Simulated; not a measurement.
# TeNi3O6, r2SCAN: a self-consistent calculation at fixed positions

Program: an electronic-structure code (development build), plane waves with its own PAW datasets. The cell is strained, with displaced atoms. It was generated, and needn't be a real material.

## Input

Lengths are in Å, energies in eV and positions fractional. Keys for the starting density, mixing and convergence are left out.

```yaml
crystal:
  lattice:
    - [5.135543, 0.005835, -0.00686]
    - [-2.562718, 4.434955, 0.022513]
    - [-2.572251, 1.496172, 4.614358]
  atoms:
    - { symbol: Te, position: [0.15342, 0.844159, 0.451856] }
    - { symbol: Ni, position: [0.641504, 0.336116, 0.957504] }
    - { symbol: Ni, position: [0.361264, 0.633267, 0.06507] }
    - { symbol: O, position: [0.458841, 0.253955, 0.260849] }
    - { symbol: O, position: [0.742153, 0.940143, 0.241021] }
    - { symbol: O, position: [0.074899, 0.563384, 0.252365] }
    - { symbol: Ni, position: [0.831642, 0.138132, 0.52934] }
    - { symbol: O, position: [0.560848, 0.750062, 0.731603] }
    - { symbol: O, position: [0.268191, 0.087642, 0.742825] }
    - { symbol: O, position: [0.939061, 0.428985, 0.757439] }
kpoints:
  mp_grid: { grid: [4, 4, 4], shift: [0.0, 0.0, 0.5] }
magnetization:
  spin_polarized: false
scf:
  occupations: { method: gaussian, width: 0.0268 }
  lower_state_search: "off"
hamiltonian:
  pseudopotentials: { kind: paw }
  xc: r2scan
basis:
  ecutwfc: 500
```

## Result

- Free energy: -27934.1421 eV per cell, -2793.4142 eV per atom (its zero depends on the PAW datasets)
- Energy extrapolated to zero smearing: -27934.1410 eV per cell
- Valence electrons: 106
- k-points at the start of the run: 32
- Spin: not polarised

Electrons near each atom are the smooth valence density's integral over a sphere (radii in Å: Te 1.40, Ni 1.38, O 0.95). The spheres may overlap, only waves up to 11 Å⁻¹ are summed, and the values aren't ionic charges.

| Atom | Electrons |
|---|---|
| Te 1 | 14.43 |
| Ni 2 | 17.91 |
| Ni 3 | 17.87 |
| O 4 | 5.74 |
| O 5 | 5.71 |
| O 6 | 5.71 |
| Ni 7 | 17.99 |
| O 8 | 5.69 |
| O 9 | 5.64 |
| O 10 | 5.63 |

Long-wave Fourier components of the smooth valence density, as its integral over the cell times exp(-iG·r), in electrons:

| h k l | d, Å | Re | Im |
|---|---|---|---|
| 0 0 1 | 4.604 | 1.79 | -2.73 |
| 1 0 0 | 4.238 | -6.63 | 4.20 |
| 1 -1 -1 | 4.236 | -2.15 | -4.25 |
| 0 1 0 | 4.215 | -2.15 | -4.86 |
| 0 1 1 | 3.748 | -20.4 | 2.03 |
| 1 0 -1 | 3.737 | -19.7 | -3.92 |
| 1 -1 0 | 3.724 | -19.0 | 5.30 |
| 1 -1 -2 | 2.735 | -34.9 | 4.67 |
| 1 0 1 | 2.731 | -33.8 | -2.48 |
| 0 1 -1 | 2.714 | -36.3 | -0.67 |
| 2 -1 -1 | 2.568 | 33.6 | -0.17 |
| 1 1 0 | 2.566 | 33.4 | 5.49 |
| 1 -2 -1 | 2.561 | 33.3 | -5.94 |
| 0 1 2 | 2.354 | 6.36 | -4.16 |

This state isn't known to be the ground state.
